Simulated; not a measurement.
# H8Y4, PBE: a self-consistent calculation at fixed positions

Program: an electronic-structure code (development build), plane waves with its own PAW datasets. The cell is strained, with displaced atoms. It was generated, and needn't be a real material. It carries a charge of -2 e.

## Input

Lengths are in Å, energies in eV and positions fractional. Keys for the starting density, mixing and convergence are left out.

```yaml
crystal:
  lattice:
    - [-2.714535, 0.017271, 2.698122]
    - [2.673741, -5.323984, 2.622786]
    - [2.691487, 5.376272, 2.709617]
  atoms:
    - { symbol: H, position: [0.959006, 0.110744, 0.363942] }
    - { symbol: H, position: [0.031021, 0.631745, 0.898974] }
    - { symbol: H, position: [0.519095, 0.118239, 0.86516] }
    - { symbol: H, position: [0.487126, 0.6308, 0.37986] }
    - { symbol: H, position: [0.982717, 0.350802, 0.104556] }
    - { symbol: H, position: [0.979254, 0.866612, 0.609987] }
    - { symbol: H, position: [0.495184, 0.367971, 0.629822] }
    - { symbol: H, position: [0.4828, 0.872799, 0.152744] }
    - { symbol: "Y", position: [0.975115, 0.001056, 0.982778] }
    - { symbol: "Y", position: [0.997668, 0.486768, 0.495984] }
    - { symbol: "Y", position: [0.520743, 0.991692, 0.522714] }
    - { symbol: "Y", position: [0.497484, 0.480531, 0.9999] }
kpoints:
  mp_grid: { grid: [5, 3, 3], shift: [0.0, 0.0, 0.5] }
magnetization:
  spin_polarized: false
scf:
  occupations: { method: fermi_dirac, width: 0.0766 }
  lower_state_search: "off"
hamiltonian:
  pseudopotentials: { kind: paw }
  xc: pbe
total_charge: -2
basis:
  ecutwfc: 420
```

## Result

- Free energy: -15512.1289 eV per cell, -1292.6774 eV per atom (its zero depends on the PAW datasets)
- Energy extrapolated to zero smearing: -15512.1043 eV per cell
- Valence electrons: 54
- k-points at the start of the run: 23
- Spin: not polarised

Electrons near each atom are the smooth valence density's integral over a sphere (radii in Å: H 0.66, Y 1.40). The spheres may overlap, only waves up to 11 Å⁻¹ are summed, and the values aren't ionic charges.

| Atom | Electrons |
|---|---|
| H 1 | 0.67 |
| H 2 | 0.67 |
| H 3 | 0.71 |
| H 4 | 0.67 |
| H 5 | 0.69 |
| H 6 | 0.69 |
| H 7 | 0.68 |
| H 8 | 0.65 |
| Y 9 | 9.01 |
| Y 10 | 8.96 |
| Y 11 | 9.06 |
| Y 12 | 9.00 |

Long-wave Fourier components of the smooth valence density, as the integral over the cell of the density times exp(-iG·r), in electrons:

| h k l | d, Å | Re | Im |
|---|---|---|---|
| 0 0 1 | 6.217 | 0.04 | 1.88 |
| 0 1 0 | 6.136 | 0.33 | -1.36 |
| 0 1 -1 | 5.350 | -0.26 | -3.16 |
| 1 0 0 | 3.827 | -0.10 | 2.13 |
| 0 1 1 | 3.782 | 0.02 | 0.76 |
| 1 -1 0 | 3.262 | -0.33 | 2.17 |
| 1 0 1 | 3.259 | -0.06 | -0.64 |
| 1 0 -1 | 3.259 | 0.25 | 0.19 |
| 0 1 -2 | 3.243 | -0.75 | -0.18 |
| 1 1 0 | 3.232 | 0.37 | 1.87 |
| 0 2 -1 | 3.209 | -0.10 | -1.66 |
| 1 -1 1 | 3.126 | 21.1 | -1.06 |
| 0 0 2 | 3.108 | 21.3 | -0.04 |
| 1 1 -1 | 3.099 | 21.8 | 1.71 |

This state isn't known to be the ground state.
